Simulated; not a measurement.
# CsF3Zn4, HSE06: a self-consistent calculation at fixed positions

Program: an electronic-structure code (development build), plane waves with its own PAW datasets. The cell is a known structure type with other elements put in, then strained and with its atoms displaced. It was generated, and needn't be a real material.

## Input

Lengths are in Å, energies in eV and positions fractional. Keys for the starting density, mixing and convergence are left out.

```yaml
crystal:
  lattice:
    - [3.862636, -0.084544, 0.043786]
    - [-0.084544, 4.099878, 0.000802]
    - [0.110745, 0.002029, 9.943197]
  atoms:
    - { symbol: Cs, position: [0.995549, 0.015106, 0.494796] }
    - { symbol: F, position: [0.509243, 0.494986, 0.274684] }
    - { symbol: F, position: [0.483734, 0.483117, 0.718477] }
    - { symbol: F, position: [0.006873, 0.995452, 0.012344] }
    - { symbol: Zn, position: [0.995591, 0.498351, 0.161553] }
    - { symbol: Zn, position: [0.513626, 0.006385, 0.158343] }
    - { symbol: Zn, position: [0.010547, 0.511222, 0.846087] }
    - { symbol: Zn, position: [0.490159, 0.982058, 0.843786] }
kpoints:
  mp_grid: { grid: [3, 3, 1], shift: [0, 0, 0] }
magnetization:
  spin_polarized: false
scf:
  occupations: { method: fermi_dirac }
hamiltonian:
  pseudopotentials: { kind: paw }
  xc: hse06
basis:
  ecutwfc: 420
```

## Result

The hybrid ran on the mesh above. Its free energy and density were then corrected to a 5×5×2 mesh, by adding the change that a PBE run showed between the two meshes.

- Free energy: -21373.6225 eV per cell, -2671.7028 eV per atom (its zero depends on the PAW datasets)
- Valence electrons: 78
- k-points at the start of the run: 5
- Spin: not polarised

Electrons near each atom are the smooth valence density's integral over a sphere (radii in Å: Cs 1.40, F 0.96, Zn 1.40). The spheres may overlap, only waves up to 11 Å⁻¹ are summed, and the values aren't ionic charges.

| Atom | Electrons |
|---|---|
| Cs 1 | 6.67 |
| F 2 | 6.70 |
| F 3 | 6.69 |
| F 4 | 6.69 |
| Zn 5 | 10.98 |
| Zn 6 | 10.96 |
| Zn 7 | 10.95 |
| Zn 8 | 10.95 |

Long-wave Fourier components of the smooth valence density, as its integral over the cell times exp(-iG·r), in electrons:

| h k l | d, Å | Re | Im |
|---|---|---|---|
| 0 0 1 | 9.941 | 21.9 | -1.21 |
| 0 0 2 | 4.971 | -16.6 | -0.61 |
| 0 1 0 | 4.097 | -1.41 | 0.16 |
| 1 0 0 | 3.859 | -1.59 | -0.54 |
| 0 1 1 | 3.789 | 2.49 | 1.05 |
| 0 1 -1 | 3.787 | 5.29 | 1.88 |
| 1 0 1 | 3.625 | 6.74 | -1.15 |
| 1 0 -1 | 3.571 | 1.32 | 0.36 |
| 0 0 3 | 3.314 | -26.9 | 0.37 |
| 0 1 2 | 3.163 | 17.4 | -0.32 |
| 0 1 -2 | 3.160 | 21.4 | 0.61 |
| 1 0 2 | 3.082 | 20.5 | 0.07 |
| 1 0 -2 | 3.016 | 17.2 | 0.07 |
| 1 -1 0 | 2.871 | -14.0 | 0.06 |

This state isn't known to be the ground state.
